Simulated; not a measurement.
# BP, r2SCAN: a self-consistent calculation at fixed positions

Program: an electronic-structure code (development build), plane waves with its own PAW datasets. The cell is a known structure type with other elements put in, then strained and with its atoms displaced. It was generated, and needn't be a real material.

## Input

Lengths are in Å, energies in eV and positions fractional. Keys for the starting density, mixing and convergence are left out.

```yaml
crystal:
  lattice:
    - [0.006387, 2.258195, 2.270287]
    - [2.276956, -0.000684, 2.277359]
    - [2.26542, 2.25373, 0.010852]
  atoms:
    - { symbol: B, position: [0.0185, 0.011444, 0.972065] }
    - { symbol: P, position: [0.199342, 0.283858, 0.249857] }
kpoints:
  mp_grid: { grid: [7, 7, 7], shift: [0.5, 0.0, 0.5] }
magnetization:
  spin_polarized: false
scf:
  occupations: { method: gaussian, width: 0.0953 }
  lower_state_search: "off"
hamiltonian:
  pseudopotentials: { kind: paw }
  xc: r2scan
basis:
  ecutwfc: 500
```

## Result

- Free energy: -916.4242 eV per cell, -458.2121 eV per atom (its zero depends on the PAW datasets)
- Energy extrapolated to zero smearing: -916.4239 eV per cell
- Valence electrons: 8
- k-points at the start of the run: 172
- Spin: not polarised

Electrons near each atom are the smooth valence density's integral over a sphere (radii in Å: B 1.15, P 1.39). The spheres may overlap, only waves up to 11 Å⁻¹ are summed, and the values aren't ionic charges.

| Atom | Electrons |
|---|---|
| B 1 | 3.34 |
| P 2 | 5.25 |

Long-wave Fourier components of the smooth valence density, as its integral over the cell times exp(-iG·r), in electrons:

| h k l | d, Å | Re | Im |
|---|---|---|---|
| 0 1 0 | 2.622 | 0.93 | -1.35 |
| 1 1 1 | 2.621 | 1.06 | 1.26 |
| 1 0 0 | 2.611 | 1.53 | -1.31 |
| 0 0 1 | 2.604 | 1.17 | -1.05 |
| 1 1 0 | 2.268 | 0.04 | -0.23 |
| 0 1 1 | 2.268 | 0.06 | 0.24 |
| 1 0 1 | 2.256 | 0.09 | -0.18 |
| 1 2 1 | 1.610 | -0.03 | 0.01 |
| 1 -1 0 | 1.601 | 0.05 | -0.07 |
| 2 1 1 | 1.601 | 0.05 | -0.07 |
| 0 1 -1 | 1.598 | -0.07 | 0.01 |
| 1 1 2 | 1.598 | -0.06 | 0.00 |
| 1 0 -1 | 1.597 | 0.02 | -0.09 |
| 0 2 1 | 1.371 | -0.18 | -0.22 |

This state isn't known to be the ground state.
